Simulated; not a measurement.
# O2, r2SCAN: a self-consistent calculation at fixed positions

Program: an electronic-structure code (development build), plane waves with its own PAW datasets. The system is an isolated atom, molecule or cluster in a periodic box.

## Input

Lengths are in Å, energies in eV and positions fractional. Keys for the starting density, mixing and convergence are left out.

```yaml
crystal:
  lattice:
    - [10.813036, 0.0, 0.0]
    - [0.0, 11.216593, 0.0]
    - [0.0, 0.0, 9.555357]
  atoms:
    - { symbol: O, position: [0.621034, 0.699464, 0.355637] }
    - { symbol: O, position: [0.686519, 0.651665, 0.234082] }
kpoints:
  mp_grid: { grid: [1, 1, 1], shift: [0.0, 0.0, 0.0] }
magnetization:
  spin_polarized: false
scf:
  occupations: { method: cold, width: 0.0192 }
  lower_state_search: "off"
hamiltonian:
  pseudopotentials: { kind: paw }
  xc: r2scan
basis:
  ecutwfc: 500
```

## Result

- Free energy: -1128.8520 eV per cell, -564.4260 eV per atom (its zero depends on the PAW datasets)
- Energy extrapolated to zero smearing: -1128.8478 eV per cell
- Valence electrons: 12
- k-points at the start of the run: 1
- Spin: not polarised

Electrons near each atom are the smooth valence density's integral over a sphere (radii in Å: O 0.95). The spheres may overlap, only waves up to 11 Å⁻¹ are summed, and the values aren't ionic charges.

| Atom | Electrons |
|---|---|
| O 1 | 5.33 |
| O 2 | 5.33 |

Long-wave Fourier components of the smooth valence density, as its integral over the cell times exp(-iG·r), in electrons:

| h k l | d, Å | Re | Im |
|---|---|---|---|
| 0 1 0 | 11.217 | -5.20 | 10.3 |
| 1 0 0 | 10.813 | -6.48 | 9.38 |
| 0 0 1 | 9.555 | -2.98 | -10.3 |
| 1 1 0 | 7.785 | -5.41 | -9.94 |
| 1 -1 0 | 7.785 | 10.5 | 1.45 |
| 0 1 1 | 7.274 | 9.53 | 1.79 |
| 0 1 -1 | 7.274 | -8.01 | -7.45 |
| 1 0 1 | 7.160 | 10.5 | 3.50 |
| 1 0 -1 | 7.160 | -5.91 | -7.24 |
| 1 1 1 | 6.035 | -7.35 | 7.28 |
| 1 1 -1 | 6.035 | 9.67 | -2.13 |
| 1 -1 1 | 6.035 | -1.58 | -10.8 |
| 1 -1 -1 | 6.035 | -3.29 | 7.40 |
| 0 2 0 | 5.608 | -6.10 | -8.27 |

This state isn't known to be the ground state.
